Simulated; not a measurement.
# LiCsH3, HSE06 with spin-orbit coupling: a self-consistent calculation at fixed positions

Program: an electronic-structure code (development build), plane waves with its own PAW datasets. The cell is a known structure type with other elements put in, at an estimated volume. It was generated, and needn't be a real material.

## Input

Lengths are in Å, energies in eV and positions fractional. Keys for the starting density, mixing and convergence are left out.

```yaml
crystal:
  lattice:
    - [3.881281, 0.0, 0.0]
    - [0.0, 3.881281, 0.0]
    - [0.0, 0.0, 3.881281]
  atoms:
    - { symbol: Li, position: [0.5, 0.5, 0.5] }
    - { symbol: Cs, position: [0.0, 0.0, 0.0] }
    - { symbol: H, position: [0.0, 0.0, 0.5] }
    - { symbol: H, position: [0.5, 0.0, 0.0] }
    - { symbol: H, position: [0.0, 0.5, 0.0] }
kpoints:
  mp_grid: { grid: [3, 3, 3], shift: [0, 0, 0] }
magnetization:
  noncollinear: true
  spin_orbit: true
scf:
  occupations: { method: fermi_dirac }
hamiltonian:
  pseudopotentials: { kind: paw_fr }
  xc: hse06
basis:
  ecutwfc: 420
```

## Result

The hybrid ran on the mesh above. Its free energy and density were then corrected to a 5×5×5 mesh, by adding the change that a PBE run showed between the two meshes.

- Free energy: -5916.7033 eV per cell, -1183.3407 eV per atom (its zero depends on the PAW datasets)
- Valence electrons: 15
- k-points at the start of the run: 4
- Spin: spinor wavefunctions, with every site's spin moment under 0.01 μB

Electrons near each atom are the smooth valence density's integral over a sphere (radii in Å: Li 1.40, Cs 1.40, H 0.66). The spheres may overlap, only waves up to 11 Å⁻¹ are summed, and the values aren't ionic charges.

| Atom | Electrons |
|---|---|
| Li 1 | 2.43 |
| Cs 2 | 7.13 |
| H 3 | 0.69 |
| H 4 | 0.69 |
| H 5 | 0.69 |

Long-wave Fourier components of the smooth valence density, as its integral over the cell times exp(-iG·r), in electrons:

| h k l | d, Å | Re | Im |
|---|---|---|---|
| 0 0 1 | 3.881 | 3.33 | 0.00 |
| 0 1 0 | 3.881 | 3.33 | 0.00 |
| 1 0 0 | 3.881 | 3.33 | 0.00 |
| 0 1 1 | 2.744 | 3.40 | 0.00 |
| 0 1 -1 | 2.744 | 3.40 | 0.00 |
| 1 0 1 | 2.744 | 3.40 | 0.00 |
| 1 0 -1 | 2.744 | 3.40 | 0.00 |
| 1 1 0 | 2.744 | 3.40 | 0.00 |
| 1 -1 0 | 2.744 | 3.40 | 0.00 |
| 1 1 1 | 2.241 | -2.02 | 0.00 |
| 1 1 -1 | 2.241 | -2.02 | 0.00 |
| 1 -1 1 | 2.241 | -2.02 | 0.00 |
| 1 -1 -1 | 2.241 | -2.02 | 0.00 |
| 0 0 2 | 1.941 | 3.34 | 0.00 |

This state isn't known to be the ground state.
